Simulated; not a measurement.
# Si4Ta4Rh4, a composed functional: a self-consistent calculation at fixed positions

Program: an electronic-structure code (development build), plane waves with its own PAW datasets. The cell is strained, with displaced atoms. It was generated, and needn't be a real material.

## Input

Lengths are in Å, energies in eV and positions fractional. Keys for the starting density, mixing and convergence are left out.

```yaml
crystal:
  lattice:
    - [6.411024, -0.005189, 0.007597]
    - [-0.003054, 3.768009, 0.0003]
    - [0.008709, 0.000584, 7.35958]
  atoms:
    - { symbol: Si, position: [0.772613, 0.251521, 0.639663] }
    - { symbol: Si, position: [0.700674, 0.768641, 0.134786] }
    - { symbol: Si, position: [0.277573, 0.214363, 0.8529] }
    - { symbol: Si, position: [0.221324, 0.744458, 0.361341] }
    - { symbol: Ta, position: [0.016067, 0.233687, 0.18947] }
    - { symbol: Ta, position: [0.479299, 0.770385, 0.66008] }
    - { symbol: Ta, position: [0.535074, 0.275076, 0.336617] }
    - { symbol: Ta, position: [0.981795, 0.724453, 0.83694] }
    - { symbol: Rh, position: [0.137142, 0.250821, 0.54957] }
    - { symbol: Rh, position: [0.341368, 0.781001, 0.074323] }
    - { symbol: Rh, position: [0.635086, 0.2562, 0.926837] }
    - { symbol: Rh, position: [0.8489, 0.728524, 0.445809] }
kpoints:
  mp_grid: { grid: [3, 5, 3], shift: [0.0, 0.5, 0.0] }
magnetization:
  spin_polarized: false
scf:
  occupations: { method: gaussian, width: 0.1993 }
  lower_state_search: "off"
hamiltonian:
  pseudopotentials: { kind: paw }
  xc: { exchange: r2scan, correlation: pbe }
basis:
  ecutwfc: 500
```

## Result

- Free energy: -67992.8281 eV per cell, -5666.0690 eV per atom (its zero depends on the PAW datasets)
- Energy extrapolated to zero smearing: -67992.8001 eV per cell
- Valence electrons: 136
- k-points at the start of the run: 23
- Spin: not polarised

Electrons near each atom are the smooth valence density's integral over a sphere (radii in Å: Si 1.40, Ta 1.40, Rh 1.40). The spheres may overlap, only waves up to 11 Å⁻¹ are summed, and the values aren't ionic charges.

| Atom | Electrons |
|---|---|
| Si 1 | 4.26 |
| Si 2 | 4.05 |
| Si 3 | 4.07 |
| Si 4 | 4.28 |
| Ta 5 | 11.10 |
| Ta 6 | 11.17 |
| Ta 7 | 11.18 |
| Ta 8 | 11.06 |
| Rh 9 | 16.73 |
| Rh 10 | 16.74 |
| Rh 11 | 16.70 |
| Rh 12 | 16.75 |

Long-wave Fourier components of the smooth valence density, as the integral over the cell of the density times exp(-iG·r), in electrons:

| h k l | d, Å | Re | Im |
|---|---|---|---|
| 0 0 1 | 7.360 | -3.58 | -1.34 |
| 1 0 0 | 6.411 | 0.18 | 0.51 |
| 1 0 1 | 4.840 | -16.1 | -3.06 |
| 1 0 -1 | 4.828 | -12.2 | -0.62 |
| 0 1 0 | 3.768 | 0.03 | -0.34 |
| 0 0 2 | 3.680 | 16.7 | 1.86 |
| 0 1 1 | 3.354 | 0.17 | 0.53 |
| 0 1 -1 | 3.354 | 6.42 | 1.46 |
| 1 -1 0 | 3.251 | -3.38 | -4.41 |
| 1 1 0 | 3.246 | -1.03 | -3.83 |
| 2 0 0 | 3.205 | 10.6 | -2.87 |
| 1 0 2 | 3.195 | -22.7 | 0.36 |
| 1 0 -2 | 3.188 | 24.3 | -1.01 |
| 1 -1 1 | 2.975 | -25.2 | -5.38 |

This state isn't known to be the ground state.
